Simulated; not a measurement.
# CNH5, BLYP: a self-consistent calculation at fixed positions

Program: an electronic-structure code (development build), plane waves with its own PAW datasets. The system is an isolated atom, molecule or cluster in a periodic box.

## Input

Lengths are in Å, energies in eV and positions fractional. Keys for the starting density, mixing and convergence are left out.

```yaml
crystal:
  lattice:
    - [13.144314, 0.0, 0.0]
    - [0.0, 12.091399, 0.0]
    - [0.0, 0.0, 13.00839]
  atoms:
    - { symbol: C, position: [0.459034245, 0.513690093, 0.471754202] }
    - { symbol: "N", position: [0.530936745, 0.557587448, 0.548197563] }
    - { symbol: H, position: [0.466555407, 0.431100769, 0.483170752] }
    - { symbol: H, position: [0.499596313, 0.537228342, 0.400711508] }
    - { symbol: H, position: [0.396567774, 0.565106417, 0.482458614] }
    - { symbol: H, position: [0.603432226, 0.568899231, 0.515203767] }
    - { symbol: H, position: [0.54675784, 0.49246456, 0.599288492] }
kpoints:
  mp_grid: { grid: [1, 1, 1], shift: [0.0, 0.0, 0.0] }
magnetization:
  spin_polarized: false
scf:
  occupations: { method: fermi_dirac }
  lower_state_search: "off"
hamiltonian:
  pseudopotentials: { kind: paw }
  xc: blyp
basis:
  ecutwfc: 420
```

## Result

- Free energy: -716.9407 eV per cell, -102.4201 eV per atom (its zero depends on the PAW datasets)
- Energy extrapolated to zero smearing: -716.9407 eV per cell
- Valence electrons: 14
- k-points at the start of the run: 1
- Spin: not polarised

Electrons near each atom are the smooth valence density's integral over a sphere (radii in Å: C 1.06, N 1.02, H 0.66). The spheres may overlap, only waves up to 11 Å⁻¹ are summed, and the values aren't ionic charges.

| Atom | Electrons |
|---|---|
| C 1 | 4.81 |
| N 2 | 5.39 |
| H 3 | 0.98 |
| H 4 | 0.87 |
| H 5 | 0.94 |
| H 6 | 0.91 |
| H 7 | 0.92 |

Long-wave Fourier components of the smooth valence density, as its integral over the cell times exp(-iG·r), in electrons:

| h k l | d, Å | Re | Im |
|---|---|---|---|
| 1 0 0 | 13.144 | -13.0 | -0.02 |
| 0 0 1 | 13.008 | -13.0 | 0.72 |
| 0 1 0 | 12.091 | -12.9 | 2.73 |
| 1 0 1 | 9.246 | 11.3 | -0.60 |
| 1 0 -1 | 9.246 | 12.8 | 0.76 |
| 1 1 0 | 8.899 | 11.7 | -2.44 |
| 1 -1 0 | 8.899 | 12.4 | 2.56 |
| 0 1 1 | 8.856 | 11.6 | -3.13 |
| 0 1 -1 | 8.856 | 12.4 | -1.92 |
| 1 1 1 | 7.345 | -9.71 | 2.61 |
| 1 1 -1 | 7.345 | -12.0 | 1.77 |
| 1 -1 1 | 7.345 | -11.2 | -1.70 |
| 1 -1 -1 | 7.345 | -11.7 | -3.15 |
| 2 0 0 | 6.572 | 10.4 | -0.04 |

This state isn't known to be the ground state.
